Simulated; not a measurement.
# As2Au2O7, a composed functional: a self-consistent calculation at fixed positions

Program: an electronic-structure code (development build), plane waves with its own PAW datasets. The cell is a known structure type with other elements put in, then strained and with its atoms displaced. It was generated, and needn't be a real material.

## Input

Lengths are in Å, energies in eV and positions fractional. Keys for the starting density, mixing and convergence are left out.

```yaml
crystal:
  lattice:
    - [3.328895, 4.466773, -0.071191]
    - [3.626112, -4.695739, -0.067597]
    - [1.186427, -0.033965, -4.982619]
  atoms:
    - { symbol: As, position: [0.770886, 0.760783, 0.423496] }
    - { symbol: As, position: [0.196332, 0.219006, 0.585164] }
    - { symbol: Au, position: [0.692789, 0.29672, 0.01023] }
    - { symbol: Au, position: [0.315652, 0.713355, 0.992818] }
    - { symbol: O, position: [0.621799, 0.605136, 0.720492] }
    - { symbol: O, position: [0.410108, 0.411091, 0.25713] }
    - { symbol: O, position: [0.964411, 0.978723, 0.511597] }
    - { symbol: O, position: [0.58303, 0.917941, 0.238948] }
    - { symbol: O, position: [0.072654, 0.390104, 0.817599] }
    - { symbol: O, position: [0.411657, 0.063916, 0.795195] }
    - { symbol: O, position: [0.963423, 0.619865, 0.228861] }
kpoints:
  mp_grid: { grid: [4, 3, 4], shift: [0.0, 0.0, 0.5] }
magnetization:
  spin_polarized: false
scf:
  occupations: { method: fermi_dirac }
  lower_state_search: "off"
hamiltonian:
  pseudopotentials: { kind: paw }
  xc: { exchange: pbe, correlation: lyp }
basis:
  ecutwfc: 420
```

## Result

- Free energy: -39945.7765 eV per cell, -3631.4342 eV per atom (its zero depends on the PAW datasets)
- Energy extrapolated to zero smearing: -39945.6977 eV per cell
- Valence electrons: 110
- k-points at the start of the run: 24
- Spin: not polarised

Electrons near each atom are the smooth valence density's integral over a sphere (radii in Å: As 1.40, Au 1.40, O 0.95). The spheres may overlap, only waves up to 11 Å⁻¹ are summed, and the values aren't ionic charges.

| Atom | Electrons |
|---|---|
| As 1 | 16.49 |
| As 2 | 14.74 |
| Au 3 | 17.69 |
| Au 4 | 17.78 |
| O 5 | 5.81 |
| O 6 | 5.57 |
| O 7 | 5.97 |
| O 8 | 5.60 |
| O 9 | 5.60 |
| O 10 | 5.54 |
| O 11 | 5.66 |

Long-wave Fourier components of the smooth valence density, as its integral over the cell times exp(-iG·r), in electrons:

| h k l | d, Å | Re | Im |
|---|---|---|---|
| 0 1 0 | 5.591 | -7.02 | 2.51 |
| 1 0 0 | 5.260 | -8.58 | 1.72 |
| 0 0 1 | 4.958 | 7.66 | -0.03 |
| 1 -1 0 | 4.574 | 4.75 | 1.40 |
| 0 1 1 | 4.161 | -0.05 | -0.91 |
| 1 0 1 | 4.027 | -4.03 | -1.66 |
| 0 1 -1 | 3.379 | -26.6 | -4.10 |
| 1 -1 1 | 3.366 | -47.6 | 0.88 |
| 1 1 0 | 3.362 | -5.05 | -2.87 |
| 1 -1 -1 | 3.357 | -44.6 | -2.24 |
| 1 0 -1 | 3.297 | -29.2 | -4.84 |
| 1 1 1 | 3.177 | 47.9 | -1.07 |
| 1 -2 0 | 2.846 | 12.3 | 0.67 |
| 0 2 0 | 2.795 | -23.8 | 0.21 |

This state isn't known to be the ground state.
